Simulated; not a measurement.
# Ru2O4, a composed functional: a self-consistent calculation at fixed positions

Program: an electronic-structure code (development build), plane waves with its own PAW datasets. The cell is strained, with displaced atoms. It was generated, and needn't be a real material.

## Input

Lengths are in Å, energies in eV and positions fractional. Keys for the starting density, mixing and convergence are left out.

```yaml
crystal:
  lattice:
    - [4.421382, -0.039315, -0.058635]
    - [-0.039315, 4.352827, 0.017868]
    - [-0.040539, 0.012353, 2.984603]
  atoms:
    - { symbol: Ru, position: [0.998459, 0.991847, 0.996965] }
    - { symbol: Ru, position: [0.500361, 0.488051, 0.500972] }
    - { symbol: O, position: [0.293903, 0.30161, 0.979185] }
    - { symbol: O, position: [0.206868, 0.804779, 0.519833] }
    - { symbol: O, position: [0.701314, 0.696007, 0.989122] }
    - { symbol: O, position: [0.80928, 0.200237, 0.484274] }
kpoints:
  mp_grid: { grid: [4, 4, 6], shift: [0.0, 0.0, 0.5] }
magnetization:
  spin_polarized: false
scf:
  occupations: { method: fermi_dirac, width: 0.0118 }
  lower_state_search: "off"
hamiltonian:
  pseudopotentials: { kind: paw }
  xc: { exchange: r2scan, correlation: pbesol }
basis:
  ecutwfc: 500
```

## Result

- Free energy: -14072.9553 eV per cell, -2345.4926 eV per atom (its zero depends on the PAW datasets)
- Energy extrapolated to zero smearing: -14072.9543 eV per cell
- Valence electrons: 56
- k-points at the start of the run: 48
- Spin: not polarised

Electrons near each atom are the smooth valence density's integral over a sphere (radii in Å: Ru 1.40, O 0.95). The spheres may overlap, only waves up to 11 Å⁻¹ are summed, and the values aren't ionic charges.

| Atom | Electrons |
|---|---|
| Ru 1 | 16.45 |
| Ru 2 | 16.31 |
| O 3 | 5.91 |
| O 4 | 5.87 |
| O 5 | 5.91 |
| O 6 | 5.89 |

Long-wave Fourier components of the smooth valence density, as the integral over the cell of the density times exp(-iG·r), in electrons:

| h k l | d, Å | Re | Im |
|---|---|---|---|
| 1 0 0 | 4.420 | 0.30 | -0.08 |
| 0 1 0 | 4.352 | -0.02 | -0.36 |
| 1 -1 0 | 3.129 | 21.4 | -0.85 |
| 1 1 0 | 3.074 | 21.0 | 0.54 |
| 0 0 1 | 2.984 | -0.02 | 1.23 |
| 1 0 -1 | 2.504 | 10.1 | 0.29 |
| 0 1 1 | 2.470 | 10.0 | 0.93 |
| 0 1 -1 | 2.452 | 11.1 | 1.12 |
| 1 0 1 | 2.443 | 11.8 | 0.03 |
| 2 0 0 | 2.210 | 2.37 | 0.49 |
| 1 -1 -1 | 2.186 | 11.6 | -0.66 |
| 0 2 0 | 2.176 | 2.50 | 1.76 |
| 1 1 -1 | 2.155 | -11.8 | 0.53 |
| 1 -1 1 | 2.133 | 12.1 | 0.84 |

This state isn't known to be the ground state.
